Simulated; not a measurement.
# S4O16H8, r2SCAN: a self-consistent calculation at fixed positions

Program: an electronic-structure code (development build), plane waves with its own PAW datasets. The cell is a slab in vacuum. It was generated, and needn't be a real material.

## Input

Lengths are in Å, energies in eV and positions fractional. Keys for the starting density, mixing and convergence are left out.

```yaml
crystal:
  lattice:
    - [4.655939, 0.0, 0.0]
    - [-0.040324, 9.31751, 0.0]
    - [0.0, 0.0, 23.54659064]
  atoms:
    - { symbol: S, position: [0.714035, 0.424747, 0.46347314] }
    - { symbol: S, position: [0.193883, 0.653402, 0.60930575] }
    - { symbol: S, position: [0.054958, 0.92959, 0.46787574] }
    - { symbol: S, position: [0.557836, 0.155809, 0.60841934] }
    - { symbol: O, position: [0.559455, 0.314056, 0.43785109] }
    - { symbol: O, position: [0.048994, 0.549528, 0.5817672] }
    - { symbol: O, position: [0.530371, 0.537578, 0.48938181] }
    - { symbol: O, position: [0.036213, 0.771499, 0.63429854] }
    - { symbol: O, position: [0.207664, 0.037559, 0.48739456] }
    - { symbol: O, position: [0.707305, 0.261334, 0.63901356] }
    - { symbol: O, position: [0.213891, 0.816572, 0.43925182] }
    - { symbol: O, position: [0.707764, 0.04018, 0.58517286] }
    - { symbol: O, position: [0.405055, 0.123172, 0.36215212] }
    - { symbol: O, position: [0.908609, 0.353569, 0.50726632] }
    - { symbol: O, position: [0.89384, 0.499828, 0.42317772] }
    - { symbol: O, position: [0.421548, 0.729239, 0.56614993] }
    - { symbol: O, position: [0.856776, 0.98993, 0.42098268] }
    - { symbol: O, position: [0.358809, 0.230451, 0.56767298] }
    - { symbol: O, position: [0.35523, 0.616918, 0.36098644] }
    - { symbol: O, position: [0.841179, 0.854909, 0.50274804] }
    - { symbol: H, position: [0.491914, 0.191336, 0.38866721] }
    - { symbol: H, position: [0.967904, 0.421668, 0.53352131] }
    - { symbol: H, position: [0.989626, 0.424973, 0.396026] }
    - { symbol: H, position: [0.482067, 0.653893, 0.5390439] }
    - { symbol: H, position: [0.789549, 0.927914, 0.39330339] }
    - { symbol: H, position: [0.284826, 0.153994, 0.53958106] }
    - { symbol: H, position: [0.274443, 0.693305, 0.38606691] }
    - { symbol: H, position: [0.773264, 0.926216, 0.53498024] }
kpoints:
  mp_grid: { grid: [4, 2, 1], shift: [0.0, 0.5, 0.0] }
magnetization:
  spin_polarized: false
scf:
  occupations: { method: fermi_dirac }
  lower_state_search: "off"
hamiltonian:
  pseudopotentials: { kind: paw }
  xc: r2scan
efield:
  axis: 3
  dipole_correction: true
basis:
  ecutwfc: 500
```

## Result

- Free energy: -12825.5684 eV per cell, -458.0560 eV per atom (its zero depends on the PAW datasets)
- Energy extrapolated to zero smearing: -12825.2190 eV per cell
- Valence electrons: 128
- k-points at the start of the run: 4
- Spin: not polarised

Electrons near each atom are the smooth valence density's integral over a sphere (radii in Å: S 1.32, O 0.95, H 0.66). The spheres may overlap, only waves up to 11 Å⁻¹ are summed, and the values aren't ionic charges.

| Atom | Electrons |
|---|---|
| S 1 | 10.50 |
| S 2 | 9.04 |
| S 3 | 10.97 |
| S 4 | 9.46 |
| O 5 | 6.08 |
| O 6 | 6.11 |
| O 7 | 5.92 |
| O 8 | 5.88 |
| O 9 | 6.20 |
| O 10 | 5.96 |
| O 11 | 5.98 |
| O 12 | 6.02 |
| O 13 | 5.54 |
| O 14 | 6.13 |
| O 15 | 6.11 |
| O 16 | 5.93 |
| O 17 | 6.12 |
| O 18 | 6.03 |
| O 19 | 5.52 |
| O 20 | 6.10 |
| H 21 | 1.05 |
| H 22 | 1.16 |
| H 23 | 0.82 |
| H 24 | 0.99 |
| H 25 | 1.13 |
| H 26 | 0.88 |
| H 27 | 0.98 |
| H 28 | 0.84 |

Long-wave Fourier components of the smooth valence density, as its integral over the cell times exp(-iG·r), in electrons:

| h k l | d, Å | Re | Im |
|---|---|---|---|
| 0 0 1 | 23.547 | -110 | 3.41 |
| 0 0 2 | 11.773 | 64.7 | -4.23 |
| 0 1 0 | 9.318 | 0.42 | 0.34 |
| 0 1 1 | 8.664 | -0.22 | -0.18 |
| 0 1 -1 | 8.664 | -0.37 | -0.79 |
| 0 0 3 | 7.849 | -16.6 | 1.35 |
| 0 1 2 | 7.306 | 0.06 | 0.46 |
| 0 1 -2 | 7.306 | -0.12 | 1.01 |
| 0 1 3 | 6.003 | 0.02 | -0.89 |
| 0 1 -3 | 6.003 | 0.83 | -0.54 |
| 0 0 4 | 5.887 | -13.6 | 4.29 |
| 0 1 4 | 4.977 | -0.19 | 1.10 |
| 0 1 -4 | 4.977 | -1.16 | -0.51 |
| 0 0 5 | 4.709 | 19.5 | -10.3 |

This state isn't known to be the ground state.
